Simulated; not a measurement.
# Ga4Zr4Pd4, r2SCAN: a self-consistent calculation at fixed positions

Program: an electronic-structure code (development build), plane waves with its own PAW datasets. The cell is a known structure type with other elements put in, then strained and with its atoms displaced. It was generated, and needn't be a real material.

## Input

Lengths are in Å, energies in eV and positions fractional. Keys for the starting density, mixing and convergence are left out.

```yaml
crystal:
  lattice:
    - [6.414224, -0.020213, -0.035631]
    - [-0.012723, 3.998411, -0.014417]
    - [-0.041153, -0.026454, 7.471799]
  atoms:
    - { symbol: Ga, position: [0.247201, 0.19357, 0.111423] }
    - { symbol: Ga, position: [0.231379, 0.734639, 0.606772] }
    - { symbol: Ga, position: [0.743729, 0.293484, 0.390279] }
    - { symbol: Ga, position: [0.724778, 0.798583, 0.901004] }
    - { symbol: Zr, position: [0.485021, 0.26837, 0.721682] }
    - { symbol: Zr, position: [0.981291, 0.761932, 0.206578] }
    - { symbol: Zr, position: [0.034127, 0.205534, 0.815965] }
    - { symbol: Zr, position: [0.478356, 0.740464, 0.288007] }
    - { symbol: Pd, position: [0.626147, 0.274842, 0.062141] }
    - { symbol: Pd, position: [0.842467, 0.768252, 0.577093] }
    - { symbol: Pd, position: [0.123498, 0.23203, 0.424531] }
    - { symbol: Pd, position: [0.343111, 0.751617, 0.919066] }
kpoints:
  mp_grid: { grid: [3, 5, 3], shift: [0.0, 0.5, 0.5] }
magnetization:
  spin_polarized: false
scf:
  occupations: { method: fermi_dirac }
  lower_state_search: "off"
hamiltonian:
  pseudopotentials: { kind: paw }
  xc: r2scan
basis:
  ecutwfc: 500
```

## Result

- Free energy: -59891.0070 eV per cell, -4990.9172 eV per atom (its zero depends on the PAW datasets)
- Energy extrapolated to zero smearing: -59890.8893 eV per cell
- Valence electrons: 172
- k-points at the start of the run: 23
- Spin: not polarised

Electrons near each atom are the smooth valence density's integral over a sphere (radii in Å: Ga 1.40, Zr 1.40, Pd 1.40). The spheres may overlap, only waves up to 11 Å⁻¹ are summed, and the values aren't ionic charges.

| Atom | Electrons |
|---|---|
| Ga 1 | 12.84 |
| Ga 2 | 12.69 |
| Ga 3 | 12.61 |
| Ga 4 | 12.72 |
| Zr 5 | 10.19 |
| Zr 6 | 10.13 |
| Zr 7 | 10.15 |
| Zr 8 | 10.12 |
| Pd 9 | 17.77 |
| Pd 10 | 17.60 |
| Pd 11 | 17.70 |
| Pd 12 | 17.82 |

Long-wave Fourier components of the smooth valence density, as its integral over the cell times exp(-iG·r), in electrons:

| h k l | d, Å | Re | Im |
|---|---|---|---|
| 0 0 1 | 7.471 | 3.37 | 0.63 |
| 1 0 0 | 6.414 | -0.74 | -3.11 |
| 1 0 -1 | 4.894 | -28.7 | -0.52 |
| 1 0 1 | 4.840 | -24.1 | -4.21 |
| 0 1 0 | 3.998 | 5.51 | 0.98 |
| 0 0 2 | 3.736 | 16.6 | 3.91 |
| 0 1 -1 | 3.536 | 25.1 | -3.94 |
| 0 1 1 | 3.515 | -15.7 | 0.83 |
| 1 -1 0 | 3.403 | 7.46 | -3.66 |
| 1 1 0 | 3.383 | 5.20 | -3.79 |
| 1 0 -2 | 3.244 | 5.77 | 4.95 |
| 1 0 2 | 3.213 | -3.91 | 3.78 |
| 2 0 0 | 3.207 | -22.4 | -6.50 |
| 1 -1 1 | 3.097 | -10.1 | -0.78 |

This state isn't known to be the ground state.
